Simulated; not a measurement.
# ScBi2BrO4, r2SCAN: a self-consistent calculation at fixed positions

Program: an electronic-structure code (development build), plane waves with its own PAW datasets. The cell is a known structure type with other elements put in, then strained and with its atoms displaced. It was generated, and needn't be a real material.

## Input

Lengths are in Å, energies in eV and positions fractional. Keys for the starting density, mixing and convergence are left out.

```yaml
crystal:
  lattice:
    - [3.911337, -0.050625, -0.113813]
    - [-0.050625, 3.756174, 0.030834]
    - [-0.262606, 0.071144, 9.126454]
  atoms:
    - { symbol: Sc, position: [0.014715, 0.987102, 0.978787] }
    - { symbol: Bi, position: [0.461537, 0.499404, 0.710191] }
    - { symbol: Bi, position: [0.468128, 0.476554, 0.268474] }
    - { symbol: Br, position: [0.067277, 0.025176, 0.508853] }
    - { symbol: O, position: [0.527698, 0.023067, 0.841881] }
    - { symbol: O, position: [0.037362, 0.473266, 0.827986] }
    - { symbol: O, position: [0.5186, 0.042261, 0.180921] }
    - { symbol: O, position: [0.99214, 0.48002, 0.169756] }
kpoints:
  mp_grid: { grid: [5, 5, 2], shift: [0.5, 0.5, 0.0] }
magnetization:
  spin_polarized: false
scf:
  occupations: { method: fermi_dirac }
  lower_state_search: "off"
hamiltonian:
  pseudopotentials: { kind: paw }
  xc: r2scan
basis:
  ecutwfc: 500
```

## Result

- Free energy: -32032.9759 eV per cell, -4004.1220 eV per atom (its zero depends on the PAW datasets)
- Energy extrapolated to zero smearing: -32032.9759 eV per cell
- Valence electrons: 72
- k-points at the start of the run: 26
- Spin: not polarised

Electrons near each atom are the smooth valence density's integral over a sphere (radii in Å: Sc 1.40, Bi 1.40, Br 1.40, O 0.95). The spheres may overlap, only waves up to 11 Å⁻¹ are summed, and the values aren't ionic charges.

| Atom | Electrons |
|---|---|
| Sc 1 | 9.19 |
| Bi 2 | 12.84 |
| Bi 3 | 13.27 |
| Br 4 | 6.16 |
| O 5 | 5.72 |
| O 6 | 5.75 |
| O 7 | 5.84 |
| O 8 | 5.73 |

Long-wave Fourier components of the smooth valence density, as its integral over the cell times exp(-iG·r), in electrons:

| h k l | d, Å | Re | Im |
|---|---|---|---|
| 0 0 1 | 9.114 | 9.83 | 0.92 |
| 0 0 2 | 4.557 | -19.0 | -0.35 |
| 1 0 0 | 3.905 | -7.94 | -6.11 |
| 0 1 0 | 3.755 | -7.86 | -4.99 |
| 1 0 -1 | 3.667 | 5.36 | 0.20 |
| 1 0 1 | 3.517 | 8.29 | 3.64 |
| 0 1 1 | 3.490 | 4.98 | 0.63 |
| 0 1 -1 | 3.454 | 8.29 | -1.42 |
| 1 0 -2 | 3.054 | 22.7 | -1.18 |
| 0 0 3 | 3.038 | -7.02 | 6.41 |
| 0 1 2 | 2.919 | 22.6 | 6.74 |
| 1 0 2 | 2.885 | 21.8 | 3.37 |
| 0 1 -2 | 2.877 | 22.5 | -1.16 |
| 1 -1 0 | 2.742 | 5.27 | 1.94 |

This state isn't known to be the ground state.
